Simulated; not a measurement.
# Fe2N2, r2SCAN with spin-orbit coupling: a self-consistent calculation at fixed positions

Program: an electronic-structure code (development build), plane waves with its own PAW datasets. The cell matches entry 1535284 of the Crystallography Open Database, at 0.988 times its volume per atom.

## Input

Lengths are in Å, energies in eV and positions fractional. Keys for the starting density, mixing and convergence are left out.

```yaml
crystal:
  lattice:
    - [2.144975, 2.144975, 4.28995]
    - [-2.144975, 2.144975, 0.0]
    - [2.144975, 2.144975, 0.0]
  atoms:
    - { symbol: Fe, position: [0.0, 0.0, 0.0], spin: 4, spin_axis: [0.70711, 0.70711, 0.0] }
    - { symbol: Fe, position: [0.5, 0.5, 0.0], spin: -4, spin_axis: [0.70711, 0.70711, 0.0] }
    - { symbol: "N", position: [0.25, 0.0, 0.25] }
    - { symbol: "N", position: [0.75, 0.5, 0.25] }
kpoints:
  mp_grid: { grid: [4, 6, 7], shift: [0.0, 0.5, 0.0] }
magnetization:
  noncollinear: true
  spin_orbit: true
scf:
  occupations: { method: fermi_dirac }
hamiltonian:
  pseudopotentials: { kind: paw_fr }
  xc: r2scan
basis:
  ecutwfc: 500
```

## Result

- Free energy: -9739.2209 eV per cell, -2434.8052 eV per atom (its zero depends on the PAW datasets)
- Energy extrapolated to zero smearing: -9739.1963 eV per cell
- Valence electrons: 42
- k-points at the start of the run: 45
- Spin: spinor wavefunctions
- Total spin moment of the cell: about (0.0, 0.0, 0.0) μB

Electrons near each atom are the smooth valence density's integral over a sphere (radii in Å: Fe 1.40, N 1.02). The spheres may overlap, only waves up to 11 Å⁻¹ are summed, and the values aren't ionic charges. The spin moments are the program's own, under a smooth weight round each atom that overlaps its neighbours', so an atom can show some of a neighbour's spin and they needn't add up to the total.

| Atom | Electrons | Spin moment (x, y, z), μB |
|---|---|---|
| Fe 1 | 16.79 | 2.04, 2.04, 0.00 |
| Fe 2 | 16.79 | -2.04, -2.04, 0.00 |
| N 3 | 5.17 | 0.00, 0.00, 0.00 |
| N 4 | 5.17 | 0.00, 0.00, 0.00 |

Long-wave Fourier components of the smooth valence density, as its integral over the cell times exp(-iG·r), in electrons:

| h k l | d, Å | Re | Im |
|---|---|---|---|
| 0 0 1 | 2.477 | 20.0 | -5.77 |
| 1 1 0 | 2.477 | 20.0 | -5.77 |
| 1 -1 0 | 2.477 | 20.0 | -5.77 |
| 2 0 1 | 2.477 | 20.0 | 5.77 |
| 1 1 1 | 2.145 | 13.2 | 0.00 |
| 1 -1 1 | 2.145 | 13.2 | 0.00 |
| 2 0 0 | 2.145 | 13.3 | 0.00 |
| 0 2 0 | 1.517 | 14.2 | 0.00 |
| 1 1 -1 | 1.517 | 14.3 | 0.00 |
| 1 -1 -1 | 1.517 | 14.3 | 0.00 |
| 2 0 2 | 1.517 | 14.2 | 0.00 |
| 3 1 1 | 1.517 | 14.3 | 0.00 |
| 3 -1 1 | 1.517 | 14.3 | 0.00 |
| 0 2 1 | 1.294 | 9.23 | -1.19 |

This state isn't known to be the ground state.
